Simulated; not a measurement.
# Bi4As12, a composed functional: a self-consistent calculation at fixed positions

Program: an electronic-structure code (development build), plane waves with its own PAW datasets. The cell is a slab in vacuum. It was generated, and needn't be a real material.

## Input

Lengths are in Å, energies in eV and positions fractional. Keys for the starting density, mixing and convergence are left out.

```yaml
crystal:
  lattice:
    - [5.657715, 0.0, 0.0]
    - [0.017813, 7.547455, 0.0]
    - [0.0, 0.0, 23.71857422]
  atoms:
    - { symbol: Bi, position: [0.031626, 0.33687, 0.35836893] }
    - { symbol: Bi, position: [0.502298, 0.11483, 0.53123192] }
    - { symbol: Bi, position: [0.456603, 0.83952, 0.36321956] }
    - { symbol: Bi, position: [0.956855, 0.614429, 0.52336946] }
    - { symbol: As, position: [0.288339, 0.143841, 0.64163107] }
    - { symbol: As, position: [0.81302, 0.311832, 0.60448351] }
    - { symbol: As, position: [0.153364, 0.678801, 0.42778499] }
    - { symbol: As, position: [0.595634, 0.839285, 0.47296619] }
    - { symbol: As, position: [0.620409, 0.82362, 0.58617883] }
    - { symbol: As, position: [0.114138, 0.626387, 0.62275851] }
    - { symbol: As, position: [0.837839, 0.334241, 0.46736955] }
    - { symbol: As, position: [0.329913, 0.145737, 0.43889237] }
    - { symbol: As, position: [0.645808, 0.524613, 0.36757812] }
    - { symbol: As, position: [0.08145, 0.920557, 0.53222239] }
    - { symbol: As, position: [0.847179, 0.016093, 0.36328905] }
    - { symbol: As, position: [0.355436, 0.467381, 0.53531318] }
kpoints:
  mp_grid: { grid: [3, 3, 1], shift: [0.5, 0.0, 0.0] }
magnetization:
  spin_polarized: false
scf:
  occupations: { method: fermi_dirac }
  lower_state_search: "off"
hamiltonian:
  pseudopotentials: { kind: paw }
  xc: { exchange: { rpw86: 0.67, rpbe: 0.33 }, correlation: lyp }
efield:
  axis: 3
  dipole_correction: true
  amplitude: -0.22
basis:
  ecutwfc: 420
```

## Result

- Free energy: -108309.9666 eV per cell, -6769.3729 eV per atom (its zero depends on the PAW datasets)
- Energy extrapolated to zero smearing: -108309.7639 eV per cell
- Valence electrons: 240
- k-points at the start of the run: 5
- Spin: not polarised

Electrons near each atom are the smooth valence density's integral over a sphere (radii in Å: Bi 1.40, As 1.40). The spheres may overlap, only waves up to 11 Å⁻¹ are summed, and the values aren't ionic charges.

| Atom | Electrons |
|---|---|
| Bi 1 | 12.89 |
| Bi 2 | 13.18 |
| Bi 3 | 13.02 |
| Bi 4 | 13.33 |
| As 5 | 13.61 |
| As 6 | 13.73 |
| As 7 | 14.05 |
| As 8 | 14.12 |
| As 9 | 13.90 |
| As 10 | 13.85 |
| As 11 | 13.97 |
| As 12 | 14.09 |
| As 13 | 13.99 |
| As 14 | 14.08 |
| As 15 | 13.97 |
| As 16 | 14.02 |

Long-wave Fourier components of the smooth valence density, as its integral over the cell times exp(-iG·r), in electrons:

| h k l | d, Å | Re | Im |
|---|---|---|---|
| 0 0 1 | 23.719 | -198 | -12.5 |
| 0 0 2 | 11.859 | 99.0 | 11.9 |
| 0 0 3 | 7.906 | -3.54 | 2.65 |
| 0 1 0 | 7.548 | 1.53 | 4.22 |
| 0 1 1 | 7.192 | 2.79 | -6.93 |
| 0 1 -1 | 7.192 | -4.96 | -5.16 |
| 0 1 2 | 6.367 | -3.07 | 11.3 |
| 0 1 -2 | 6.367 | 4.25 | 7.13 |
| 0 0 4 | 5.930 | -40.1 | -19.0 |
| 1 0 0 | 5.658 | 2.16 | -1.68 |
| 1 0 1 | 5.503 | 12.7 | 3.38 |
| 1 0 -1 | 5.503 | -13.2 | -0.27 |
| 0 1 3 | 5.459 | -2.90 | -12.3 |
| 0 1 -3 | 5.459 | -0.06 | -6.16 |

This state isn't known to be the ground state.
